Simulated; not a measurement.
# Sr4Li4Sb4, LDA: a self-consistent calculation at fixed positions

Program: an electronic-structure code (development build), plane waves with its own PAW datasets. The cell is a crystal's, with a point defect. It was generated, and needn't be a real material.

## Input

Lengths are in Å, energies in eV and positions fractional. Keys for the starting density, mixing and convergence are left out.

```yaml
crystal:
  lattice:
    - [7.812535, 0.264345, -0.012651]
    - [0.158283, 4.788604, -0.112183]
    - [-0.013298, -0.196929, 8.33887]
  atoms:
    - { symbol: Sr, position: [0.994013, 0.278657, 0.297521] }
    - { symbol: Sr, position: [0.507729, 0.722505, 0.774916] }
    - { symbol: Sr, position: [0.508024, 0.25753, 0.204709] }
    - { symbol: Sr, position: [0.018161, 0.735224, 0.719682] }
    - { symbol: Li, position: [0.348981, 0.786032, 0.415701] }
    - { symbol: Sb, position: [0.146579, 0.261495, 0.92128] }
    - { symbol: Li, position: [0.827976, 0.773294, 0.079762] }
    - { symbol: Li, position: [0.661531, 0.251444, 0.570224] }
    - { symbol: Sb, position: [0.280784, 0.241934, 0.586738] }
    - { symbol: Sb, position: [0.237345, 0.749181, 0.102896] }
    - { symbol: Sb, position: [0.773233, 0.243679, 0.898107] }
    - { symbol: Li, position: [0.717862, 0.77241, 0.400737] }
kpoints:
  mp_grid: { grid: [3, 4, 2], shift: [0.0, 0.0, 0.5] }
magnetization:
  spin_polarized: false
scf:
  occupations: { method: methfessel_paxton, width: 0.0415 }
  lower_state_search: "off"
hamiltonian:
  pseudopotentials: { kind: paw }
  xc: lda
basis:
  ecutwfc: 420
```

## Result

- Free energy: -39932.4554 eV per cell, -3327.7046 eV per atom (its zero depends on the PAW datasets)
- Energy extrapolated to zero smearing: -39932.4558 eV per cell
- Valence electrons: 112
- k-points at the start of the run: 12
- Spin: not polarised

Electrons near each atom are the smooth valence density's integral over a sphere (radii in Å: Sr 1.40, Li 1.40, Sb 1.40). The spheres may overlap, only waves up to 11 Å⁻¹ are summed, and the values aren't ionic charges.

| Atom | Electrons |
|---|---|
| Sr 1 | 8.07 |
| Sr 2 | 8.08 |
| Sr 3 | 8.09 |
| Sr 4 | 8.14 |
| Li 5 | 2.78 |
| Sb 6 | 13.26 |
| Li 7 | 2.66 |
| Li 8 | 2.66 |
| Sb 9 | 13.27 |
| Sb 10 | 13.24 |
| Sb 11 | 13.26 |
| Li 12 | 2.65 |

Long-wave Fourier components of the smooth valence density, as the integral over the cell of the density times exp(-iG·r), in electrons:

| h k l | d, Å | Re | Im |
|---|---|---|---|
| 0 0 1 | 8.332 | 17.4 | 11.0 |
| 1 0 0 | 7.800 | 6.36 | -19.1 |
| 1 0 -1 | 5.697 | 10.2 | -0.89 |
| 1 0 1 | 5.692 | 5.78 | 4.54 |
| 0 1 0 | 4.777 | -2.09 | -19.3 |
| 0 1 -1 | 4.230 | -5.50 | 0.61 |
| 1 1 0 | 4.200 | 1.90 | -3.94 |
| 0 0 2 | 4.166 | -0.60 | -0.45 |
| 0 1 1 | 4.062 | 3.51 | -0.78 |
| 1 -1 0 | 3.958 | -3.78 | 5.24 |
| 2 0 0 | 3.900 | -14.9 | -5.90 |
| 1 1 -1 | 3.815 | 13.6 | 2.96 |
| 1 1 1 | 3.689 | 18.1 | -9.90 |
| 1 0 -2 | 3.676 | 22.2 | -15.9 |

This state isn't known to be the ground state.
